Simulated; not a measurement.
# Te2CdP4, r2SCAN: a self-consistent calculation at fixed positions

Program: an electronic-structure code (development build), plane waves with its own PAW datasets. The cell is a crystal's, with a point defect. It was generated, and needn't be a real material.

## Input

Lengths are in Å, energies in eV and positions fractional. Keys for the starting density, mixing and convergence are left out.

```yaml
crystal:
  lattice:
    - [-0.008375, 6.009967, 0.143425]
    - [6.383617, -0.008375, 0.090087]
    - [3.103115, 2.866257, -5.783605]
  atoms:
    - { symbol: Te, position: [0.514628, 0.472349, 0.06334] }
    - { symbol: Te, position: [0.24373, 0.737861, 0.488237] }
    - { symbol: Cd, position: [0.763893, 0.264312, 0.510271] }
    - { symbol: P, position: [0.355054, 0.39532, 0.726945] }
    - { symbol: P, position: [0.589338, 0.109099, 0.277685] }
    - { symbol: P, position: [0.857622, 0.839648, 0.740731] }
    - { symbol: P, position: [0.06383, 0.586492, 0.285614] }
kpoints:
  mp_grid: { grid: [4, 3, 3], shift: [0.0, 0.5, 0.0] }
magnetization:
  spin_polarized: false
scf:
  occupations: { method: fermi_dirac, width: 0.0457 }
  lower_state_search: "off"
hamiltonian:
  pseudopotentials: { kind: paw }
  xc: r2scan
basis:
  ecutwfc: 500
```

## Result

- Free energy: -25288.4142 eV per cell, -3612.6306 eV per atom (its zero depends on the PAW datasets)
- Energy extrapolated to zero smearing: -25288.4002 eV per cell
- Valence electrons: 72
- k-points at the start of the run: 19
- Spin: not polarised

Electrons near each atom are the smooth valence density's integral over a sphere (radii in Å: Te 1.40, Cd 1.40, P 1.39). The spheres may overlap, only waves up to 11 Å⁻¹ are summed, and the values aren't ionic charges.

| Atom | Electrons |
|---|---|
| Te 1 | 14.04 |
| Te 2 | 14.09 |
| Cd 3 | 18.86 |
| P 4 | 4.22 |
| P 5 | 4.44 |
| P 6 | 4.22 |
| P 7 | 4.41 |

Long-wave Fourier components of the smooth valence density, as its integral over the cell times exp(-iG·r), in electrons:

| h k l | d, Å | Re | Im |
|---|---|---|---|
| 0 0 1 | 5.894 | -20.9 | -4.94 |
| 0 1 0 | 5.680 | -16.9 | -6.11 |
| 0 1 1 | 5.546 | -8.99 | 6.64 |
| 1 0 0 | 5.455 | -10.6 | 5.94 |
| 1 0 1 | 5.252 | -14.8 | 2.02 |
| 1 -1 0 | 4.381 | -16.5 | -3.16 |
| 1 1 1 | 4.365 | -15.9 | -1.98 |
| 1 1 0 | 3.601 | 33.0 | 8.47 |
| 1 -1 -1 | 3.541 | 37.1 | -7.96 |
| 1 -1 1 | 3.492 | 32.9 | 2.19 |
| 1 1 2 | 3.421 | 33.5 | -17.0 |
| 0 1 -1 | 3.389 | -6.95 | -0.70 |
| 1 0 -1 | 3.361 | -9.86 | -7.21 |
| 0 1 2 | 3.304 | -13.0 | 1.48 |

This state isn't known to be the ground state.
